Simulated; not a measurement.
# Ir2F5O, PBE: a self-consistent calculation at fixed positions

Program: an electronic-structure code (development build), plane waves with its own PAW datasets. The cell is a crystal's, with a point defect. It was generated, and needn't be a real material.

## Input

Lengths are in Å, energies in eV and positions fractional. Keys for the starting density, mixing and convergence are left out.

```yaml
crystal:
  lattice:
    - [-0.00241, -2.850382, 4.106106]
    - [2.269323, -1.541701, -4.020258]
    - [3.291309, 1.585477, 4.046762]
  atoms:
    - { symbol: Ir, position: [0.981711, 0.995114, 0.999948] }
    - { symbol: Ir, position: [0.507053, 0.471824, 0.549697] }
    - { symbol: F, position: [0.480379, 0.944491, 0.699966] }
    - { symbol: F, position: [0.129091, 0.278328, 0.746664] }
    - { symbol: F, position: [0.753186, 0.57957, 0.772359] }
    - { symbol: F, position: [0.612463, 0.072637, 0.202092] }
    - { symbol: F, position: [0.965808, 0.798195, 0.241894] }
    - { symbol: O, position: [0.282093, 0.448487, 0.248964] }
kpoints:
  mp_grid: { grid: [4, 5, 4], shift: [0.0, 0.5, 0.5] }
magnetization:
  spin_polarized: false
scf:
  occupations: { method: fermi_dirac }
  lower_state_search: "off"
hamiltonian:
  pseudopotentials: { kind: paw }
  xc: pbe
basis:
  ecutwfc: 420
```

## Result

- Free energy: -28467.3348 eV per cell, -3558.4168 eV per atom (its zero depends on the PAW datasets)
- Energy extrapolated to zero smearing: -28467.2583 eV per cell
- Valence electrons: 75
- k-points at the start of the run: 40
- Spin: not polarised

Electrons near each atom are the smooth valence density's integral over a sphere (radii in Å: Ir 1.40, F 0.96, O 0.95). The spheres may overlap, only waves up to 11 Å⁻¹ are summed, and the values aren't ionic charges.

| Atom | Electrons |
|---|---|
| Ir 1 | 16.41 |
| Ir 2 | 16.53 |
| F 3 | 6.62 |
| F 4 | 6.95 |
| F 5 | 6.84 |
| F 6 | 6.78 |
| F 7 | 6.72 |
| O 8 | 5.39 |

Long-wave Fourier components of the smooth valence density, as its integral over the cell times exp(-iG·r), in electrons:

| h k l | d, Å | Re | Im |
|---|---|---|---|
| 0 0 1 | 4.717 | 1.66 | 4.79 |
| 1 0 0 | 4.140 | -1.58 | 3.04 |
| 0 1 0 | 4.074 | 1.92 | -1.26 |
| 1 -1 1 | 4.057 | 2.00 | 6.80 |
| 1 0 1 | 3.702 | 22.1 | -2.32 |
| 1 -1 0 | 3.694 | 22.8 | -0.08 |
| 0 1 -1 | 3.580 | 17.8 | 7.98 |
| 0 1 1 | 2.749 | 19.5 | -4.26 |
| 1 0 -1 | 2.736 | 18.7 | 7.16 |
| 1 -1 2 | 2.691 | 15.1 | -0.66 |
| 2 -1 1 | 2.499 | 2.67 | 1.17 |
| 1 1 0 | 2.470 | 3.23 | 6.14 |
| 1 -2 1 | 2.432 | -1.04 | -7.11 |
| 1 -1 -1 | 2.385 | 0.89 | -1.70 |

This state isn't known to be the ground state.
